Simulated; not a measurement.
# PbSe, r2SCAN: a self-consistent calculation at fixed positions

Program: an electronic-structure code (development build), plane waves with its own PAW datasets. The cell is a known structure type with other elements put in, then strained and with its atoms displaced. It was generated, and needn't be a real material.

## Input

Lengths are in Å, energies in eV and positions fractional. Keys for the starting density, mixing and convergence are left out.

```yaml
crystal:
  lattice:
    - [0.030742, 3.069927, 3.073305]
    - [3.100836, 0.021901, 3.082146]
    - [3.084774, 3.062705, 0.037963]
  atoms:
    - { symbol: Pb, position: [0.994902, 0.004907, 0.995734] }
    - { symbol: Se, position: [0.241815, 0.250132, 0.239511] }
kpoints:
  mp_grid: { grid: [5, 5, 5], shift: [0.0, 0.0, 0.0] }
magnetization:
  spin_polarized: false
scf:
  occupations: { method: fermi_dirac }
  lower_state_search: "off"
hamiltonian:
  pseudopotentials: { kind: paw }
  xc: r2scan
basis:
  ecutwfc: 500
```

## Result

- Free energy: -17398.6753 eV per cell, -8699.3376 eV per atom (its zero depends on the PAW datasets)
- Energy extrapolated to zero smearing: -17398.6636 eV per cell
- Valence electrons: 30
- k-points at the start of the run: 63
- Spin: not polarised

Electrons near each atom are the smooth valence density's integral over a sphere (radii in Å: Pb 1.40, Se 1.40). The spheres may overlap, only waves up to 11 Å⁻¹ are summed, and the values aren't ionic charges.

| Atom | Electrons |
|---|---|
| Pb 1 | 12.16 |
| Se 2 | 15.26 |

Long-wave Fourier components of the smooth valence density, as its integral over the cell times exp(-iG·r), in electrons:

| h k l | d, Å | Re | Im |
|---|---|---|---|
| 1 1 1 | 3.573 | 7.33 | 12.3 |
| 0 1 0 | 3.539 | 8.67 | -12.3 |
| 1 0 0 | 3.525 | 9.27 | -11.8 |
| 0 0 1 | 3.514 | 9.42 | -11.8 |
| 0 1 1 | 3.077 | -3.37 | -0.75 |
| 1 1 0 | 3.058 | -3.38 | -0.55 |
| 1 0 1 | 3.055 | -3.33 | -0.84 |
| 1 2 1 | 2.186 | 13.4 | 0.96 |
| 1 1 2 | 2.173 | 13.2 | 1.80 |
| 2 1 1 | 2.172 | 13.2 | 1.70 |
| 1 -1 0 | 2.163 | 13.3 | 0.75 |
| 1 0 -1 | 2.153 | 13.2 | -0.09 |
| 0 1 -1 | 2.151 | 13.2 | -0.84 |
| 1 2 2 | 1.865 | 5.06 | -7.00 |

This state isn't known to be the ground state.
